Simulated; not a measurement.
# LiHgF6, a composed functional: a self-consistent calculation at fixed positions

Program: an electronic-structure code (development build), plane waves with its own PAW datasets. The cell is a known structure type with other elements put in, at an estimated volume. It was generated, and needn't be a real material.

## Input

Lengths are in Å, energies in eV and positions fractional. Keys for the starting density, mixing and convergence are left out.

```yaml
crystal:
  lattice:
    - [5.110589, 0.0, 0.0]
    - [-2.555295, 4.425903, 0.0]
    - [0.0, -2.950598, 4.599955]
  atoms:
    - { symbol: Li, position: [0.5, 0.0, 0.5] }
    - { symbol: Hg, position: [0.0, 0.0, 0.0] }
    - { symbol: F, position: [0.399, 0.214, 0.24] }
    - { symbol: F, position: [0.026, 0.425, 0.24] }
    - { symbol: F, position: [0.815, 0.841, 0.24] }
    - { symbol: F, position: [0.601, 0.786, 0.76] }
    - { symbol: F, position: [0.974, 0.575, 0.76] }
    - { symbol: F, position: [0.185, 0.159, 0.76] }
kpoints:
  mp_grid: { grid: [3, 3, 2], shift: [0, 0, 0] }
magnetization:
  spin_polarized: false
scf:
  occupations: { method: fermi_dirac, width: 0.123 }
hamiltonian:
  pseudopotentials: { kind: paw }
  xc: { preset: r2scan0, exx: 0.313 }
basis:
  ecutwfc: 500
```

## Result

The hybrid ran on the mesh above. Its free energy and density were then corrected to a 4×5×4 mesh, by adding the change that an r2SCAN run showed between the two meshes.

- Free energy: -18874.4882 eV per cell, -2359.3110 eV per atom (its zero depends on the PAW datasets)
- Valence electrons: 65
- k-points at the start of the run: 10
- Spin: not polarised

Electrons near each atom are the smooth valence density's integral over a sphere (radii in Å: Li 1.40, Hg 1.40, F 0.96). The spheres may overlap, only waves up to 11 Å⁻¹ are summed, and the values aren't ionic charges.

| Atom | Electrons |
|---|---|
| Li 1 | 2.32 |
| Hg 2 | 20.04 |
| F 3 | 6.78 |
| F 4 | 6.72 |
| F 5 | 6.76 |
| F 6 | 6.78 |
| F 7 | 6.72 |
| F 8 | 6.76 |

Long-wave Fourier components of the smooth valence density, as its integral over the cell times exp(-iG·r), in electrons:

| h k l | d, Å | Re | Im |
|---|---|---|---|
| 0 0 1 | 4.600 | 15.9 | 0.00 |
| 0 1 -1 | 4.215 | 20.2 | 0.00 |
| 1 -1 0 | 4.215 | 20.3 | 0.00 |
| 1 0 0 | 4.215 | 20.0 | 0.00 |
| 1 -1 1 | 3.725 | 14.3 | 0.00 |
| 0 1 0 | 3.725 | 14.5 | 0.00 |
| 1 0 -1 | 3.725 | 14.4 | 0.00 |
| 0 1 -2 | 2.721 | 14.8 | 0.00 |
| 1 0 1 | 2.721 | 14.9 | 0.00 |
| 1 -1 -1 | 2.721 | 15.0 | 0.00 |
| 1 1 -1 | 2.555 | -0.93 | 0.00 |
| 1 -2 1 | 2.555 | -0.83 | 0.00 |
| 2 -1 0 | 2.555 | -0.87 | 0.00 |
| 1 -1 2 | 2.342 | 2.28 | 0.00 |

This state isn't known to be the ground state.
